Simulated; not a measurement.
# Ga2Hf4, RPBE: a self-consistent calculation at fixed positions

Program: an electronic-structure code (development build), plane waves with its own PAW datasets. The cell is strained, with displaced atoms. It was generated, and needn't be a real material.

## Input

Lengths are in Å, energies in eV and positions fractional. Keys for the starting density, mixing and convergence are left out.

```yaml
crystal:
  lattice:
    - [0.054828, -0.001491, 5.373104]
    - [3.360342, -3.433251, 2.722137]
    - [3.311099, 3.438836, -2.652851]
  atoms:
    - { symbol: Ga, position: [0.230059, 0.026254, 0.978861] }
    - { symbol: Ga, position: [0.793716, 0.984312, 0.034234] }
    - { symbol: Hf, position: [0.686252, 0.481379, 0.826687] }
    - { symbol: Hf, position: [0.166281, 0.166845, 0.520224] }
    - { symbol: Hf, position: [0.323359, 0.484978, 0.182314] }
    - { symbol: Hf, position: [0.877138, 0.821392, 0.546434] }
kpoints:
  mp_grid: { grid: [4, 4, 4], shift: [0.0, 0.0, 0.0] }
magnetization:
  spin_polarized: false
scf:
  occupations: { method: gaussian, width: 0.2457 }
  lower_state_search: "off"
hamiltonian:
  pseudopotentials: { kind: paw }
  xc: rpbe
basis:
  ecutwfc: 420
```

## Result

- Free energy: -70513.8182 eV per cell, -11752.3030 eV per atom (its zero depends on the PAW datasets)
- Energy extrapolated to zero smearing: -70513.7225 eV per cell
- Valence electrons: 130
- k-points at the start of the run: 36
- Spin: not polarised

Electrons near each atom are the smooth valence density's integral over a sphere (radii in Å: Ga 1.40, Hf 1.40). The spheres may overlap, only waves up to 11 Å⁻¹ are summed, and the values aren't ionic charges.

| Atom | Electrons |
|---|---|
| Ga 1 | 12.55 |
| Ga 2 | 12.44 |
| Hf 3 | 23.89 |
| Hf 4 | 23.91 |
| Hf 5 | 23.88 |
| Hf 6 | 23.90 |

Long-wave Fourier components of the smooth valence density, as its integral over the cell times exp(-iG·r), in electrons:

| h k l | d, Å | Re | Im |
|---|---|---|---|
| 0 0 1 | 4.790 | -1.59 | 7.63 |
| 0 1 0 | 4.782 | -1.05 | -4.61 |
| 1 1 -1 | 4.233 | -8.16 | -0.34 |
| 1 0 0 | 4.231 | 12.3 | -3.29 |
| 1 1 0 | 4.227 | 2.22 | 2.90 |
| 1 0 -1 | 4.143 | 4.17 | -1.73 |
| 0 1 -1 | 3.435 | -12.4 | -5.73 |
| 0 1 1 | 3.335 | -16.2 | 0.77 |
| 2 1 -1 | 2.686 | 45.6 | 3.88 |
| 1 0 1 | 2.667 | -45.8 | 8.47 |
| 1 2 -1 | 2.665 | 46.6 | 9.14 |
| 1 1 -2 | 2.646 | -51.9 | -9.45 |
| 1 -1 0 | 2.642 | 48.9 | -7.34 |
| 1 1 1 | 2.642 | 45.5 | -2.28 |

This state isn't known to be the ground state.
